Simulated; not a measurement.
# MgCl2O2H4, r2SCAN: a self-consistent calculation at fixed positions

Program: an electronic-structure code (development build), plane waves with its own PAW datasets. The cell is a slab in vacuum. It was generated, and needn't be a real material.

## Input

Lengths are in Å, energies in eV and positions fractional. Keys for the starting density, mixing and convergence are left out.

```yaml
crystal:
  lattice:
    - [5.844512, 0.0, 0.0]
    - [-0.896843, 5.782817, 0.0]
    - [0.0, 0.0, 12.539442]
  atoms:
    - { symbol: Mg, position: [0.061112, 0.053344, 0.228212] }
    - { symbol: Cl, position: [0.253185, 0.253318, 0.062853] }
    - { symbol: Cl, position: [0.786319, 0.784875, 0.097785] }
    - { symbol: O, position: [0.29339, 0.820802, 0.227395] }
    - { symbol: O, position: [0.825858, 0.291775, 0.228547] }
    - { symbol: H, position: [0.464652, 0.857097, 0.221271] }
    - { symbol: H, position: [0.258678, 0.645864, 0.235749] }
    - { symbol: H, position: [0.64945, 0.253637, 0.235854] }
    - { symbol: H, position: [0.858694, 0.461348, 0.221927] }
kpoints:
  mp_grid: { grid: [3, 3, 1], shift: [0.5, 0.0, 0.0] }
magnetization:
  spin_polarized: false
scf:
  occupations: { method: fermi_dirac }
  lower_state_search: "off"
hamiltonian:
  pseudopotentials: { kind: paw }
  xc: r2scan
basis:
  ecutwfc: 500
```

## Result

- Free energy: -5298.2432 eV per cell, -588.6937 eV per atom (its zero depends on the PAW datasets)
- Energy extrapolated to zero smearing: -5298.2431 eV per cell
- Valence electrons: 40
- k-points at the start of the run: 5
- Spin: not polarised

Electrons near each atom are the smooth valence density's integral over a sphere (radii in Å: Mg 1.40, Cl 1.28, O 0.95, H 0.66). The spheres may overlap, only waves up to 11 Å⁻¹ are summed, and the values aren't ionic charges.

| Atom | Electrons |
|---|---|
| Mg 1 | 8.89 |
| Cl 2 | 6.14 |
| Cl 3 | 6.14 |
| O 4 | 5.96 |
| O 5 | 5.96 |
| H 6 | 0.96 |
| H 7 | 0.91 |
| H 8 | 0.89 |
| H 9 | 0.99 |

Long-wave Fourier components of the smooth valence density, as its integral over the cell times exp(-iG·r), in electrons:

| h k l | d, Å | Re | Im |
|---|---|---|---|
| 0 0 1 | 12.539 | 15.8 | -31.3 |
| 0 0 2 | 6.270 | -15.8 | -16.8 |
| 0 1 0 | 5.783 | 9.47 | -3.04 |
| 1 0 0 | 5.776 | 9.48 | -3.47 |
| 0 1 1 | 5.251 | 0.34 | -9.86 |
| 0 1 -1 | 5.251 | 3.92 | 7.62 |
| 1 0 1 | 5.246 | -0.07 | -10.0 |
| 1 0 -1 | 5.246 | 4.33 | 7.47 |
| 1 -1 0 | 4.441 | 5.77 | -0.17 |
| 0 1 2 | 4.251 | -6.84 | -2.55 |
| 0 1 -2 | 4.251 | -7.52 | 3.90 |
| 1 0 2 | 4.248 | -7.07 | -2.18 |
| 1 0 -2 | 4.248 | -7.22 | 4.21 |
| 1 -1 1 | 4.186 | 8.03 | -0.49 |

This state isn't known to be the ground state.
